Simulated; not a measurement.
# Fe2S2, B3LYP: a self-consistent calculation at fixed positions

Program: an electronic-structure code (development build), plane waves with its own PAW datasets. The cell is a known structure type with other elements put in, at an estimated volume. It was generated, and needn't be a real material.

## Input

Lengths are in Å, energies in eV and positions fractional. Keys for the starting density, mixing and convergence are left out.

```yaml
crystal:
  lattice:
    - [3.359834, 0.0, 0.0]
    - [0.0, 3.359834, 0.0]
    - [0.0, 0.0, 5.971987]
  atoms:
    - { symbol: Fe, position: [0.0, 0.5, 0.19], spin: 4.0 }
    - { symbol: Fe, position: [0.5, 0.0, 0.81], spin: 4.0 }
    - { symbol: S, position: [0.0, 0.5, 0.69] }
    - { symbol: S, position: [0.5, 0.0, 0.31] }
kpoints:
  mp_grid: { grid: [5, 5, 3], shift: [0, 0, 0] }
magnetization:
  spin_polarized: true
scf:
  occupations: { method: fermi_dirac, width: 0.014 }
hamiltonian:
  pseudopotentials: { kind: paw }
  xc: b3lyp
basis:
  ecutwfc: 420
```

## Result

- Free energy: -10786.9421 eV per cell, -2696.7355 eV per atom (its zero depends on the PAW datasets)
- Energy extrapolated to zero smearing: -10786.9419 eV per cell
- Valence electrons: 44
- k-points at the start of the run: 12
- Spin: collinear
- Total spin moment of the cell: about 7.9 μB

Electrons near each atom are the smooth valence density's integral over a sphere (radii in Å: Fe 1.40, S 1.32). The spheres may overlap, only waves up to 11 Å⁻¹ are summed, and the values aren't ionic charges. The spin moments are the program's own, from other spheres that don't overlap.

| Atom | Electrons | Spin moment, μB |
|---|---|---|
| Fe 1 | 15.10 | 3.52 |
| Fe 2 | 15.10 | 3.52 |
| S 3 | 5.45 | 0.25 |
| S 4 | 5.45 | 0.25 |

Long-wave Fourier components of the smooth valence density, as its integral over the cell times exp(-iG·r), in electrons:

| h k l | d, Å | Re | Im |
|---|---|---|---|
| 0 0 1 | 5.972 | 6.95 | 0.00 |
| 0 0 2 | 2.986 | -20.4 | 0.00 |
| 0 1 1 | 2.928 | 0.00 | 16.0 |
| 0 1 -1 | 2.928 | 0.00 | -16.0 |
| 1 0 1 | 2.928 | 0.00 | -16.0 |
| 1 0 -1 | 2.928 | 0.00 | 16.0 |
| 1 1 0 | 2.376 | -22.6 | 0.00 |
| 1 -1 0 | 2.376 | -22.6 | 0.00 |
| 0 1 2 | 2.232 | 0.00 | 14.5 |
| 0 1 -2 | 2.232 | 0.00 | -14.5 |
| 1 0 2 | 2.232 | 0.00 | -14.5 |
| 1 0 -2 | 2.232 | 0.00 | 14.5 |
| 1 1 1 | 2.208 | -5.91 | -0.16 |
| 1 1 -1 | 2.208 | -5.91 | 0.16 |

This state isn't known to be the ground state. A hybrid can settle in a wrong state on a partly filled d or f shell, so these values are doubtful.
